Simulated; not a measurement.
# Tl2Al4In2, PBE: a self-consistent calculation at fixed positions

Program: an electronic-structure code (development build), plane waves with its own PAW datasets. The cell is a known structure type with other elements put in, at an estimated volume. It was generated, and needn't be a real material.

## Input

Lengths are in Å, energies in eV and positions fractional. Keys for the starting density, mixing and convergence are left out.

```yaml
crystal:
  lattice:
    - [-3.762288, 3.762288, 3.188715]
    - [3.762288, -3.762288, 3.188715]
    - [3.762288, 3.762288, -3.188715]
  atoms:
    - { symbol: Tl, position: [0.25, 0.25, 0.0] }
    - { symbol: Tl, position: [0.75, 0.75, 0.0] }
    - { symbol: Al, position: [0.68, 0.18, 0.86] }
    - { symbol: Al, position: [0.18, 0.32, 0.5] }
    - { symbol: Al, position: [0.32, 0.82, 0.14] }
    - { symbol: Al, position: [0.82, 0.68, 0.5] }
    - { symbol: In, position: [0.75, 0.25, 0.5] }
    - { symbol: In, position: [0.25, 0.75, 0.5] }
kpoints:
  mp_grid: { grid: [4, 4, 4], shift: [0.0, 0.0, 0.0] }
magnetization:
  spin_polarized: false
scf:
  occupations: { method: fermi_dirac, width: 0.0496 }
  lower_state_search: "off"
hamiltonian:
  pseudopotentials: { kind: paw }
  xc: pbe
basis:
  ecutwfc: 420
```

## Result

- Free energy: -36228.5612 eV per cell, -4528.5702 eV per atom (its zero depends on the PAW datasets)
- Energy extrapolated to zero smearing: -36228.5442 eV per cell
- Valence electrons: 64
- k-points at the start of the run: 13
- Spin: not polarised

Electrons near each atom are the smooth valence density's integral over a sphere (radii in Å: Tl 1.40, Al 1.40, In 1.40). The spheres may overlap, only waves up to 11 Å⁻¹ are summed, and the values aren't ionic charges.

| Atom | Electrons |
|---|---|
| Tl 1 | 11.32 |
| Tl 2 | 11.32 |
| Al 3 | 2.01 |
| Al 4 | 2.01 |
| Al 5 | 2.01 |
| Al 6 | 2.01 |
| In 7 | 11.84 |
| In 8 | 11.84 |

Long-wave Fourier components of the smooth valence density, as its integral over the cell times exp(-iG·r), in electrons:

| h k l | d, Å | Re | Im |
|---|---|---|---|
| 0 0 1 | 5.321 | -1.89 | 0.00 |
| 1 -1 0 | 5.321 | -1.89 | 0.00 |
| 1 -1 -1 | 3.762 | 32.5 | 0.00 |
| 1 -1 1 | 3.762 | 32.5 | 0.00 |
| 1 1 -1 | 3.189 | -28.4 | 0.00 |
| 0 1 1 | 2.976 | 1.30 | 0.00 |
| 0 1 -2 | 2.976 | -1.30 | 0.00 |
| 1 0 1 | 2.976 | -1.30 | 0.00 |
| 1 0 -2 | 2.976 | 1.30 | 0.00 |
| 1 -2 0 | 2.976 | -1.30 | 0.00 |
| 1 -2 1 | 2.976 | 1.30 | 0.00 |
| 2 -1 0 | 2.976 | 1.30 | 0.00 |
| 2 -1 -1 | 2.976 | -1.30 | 0.00 |
| 0 2 -1 | 2.735 | 1.18 | 0.00 |

This state isn't known to be the ground state.
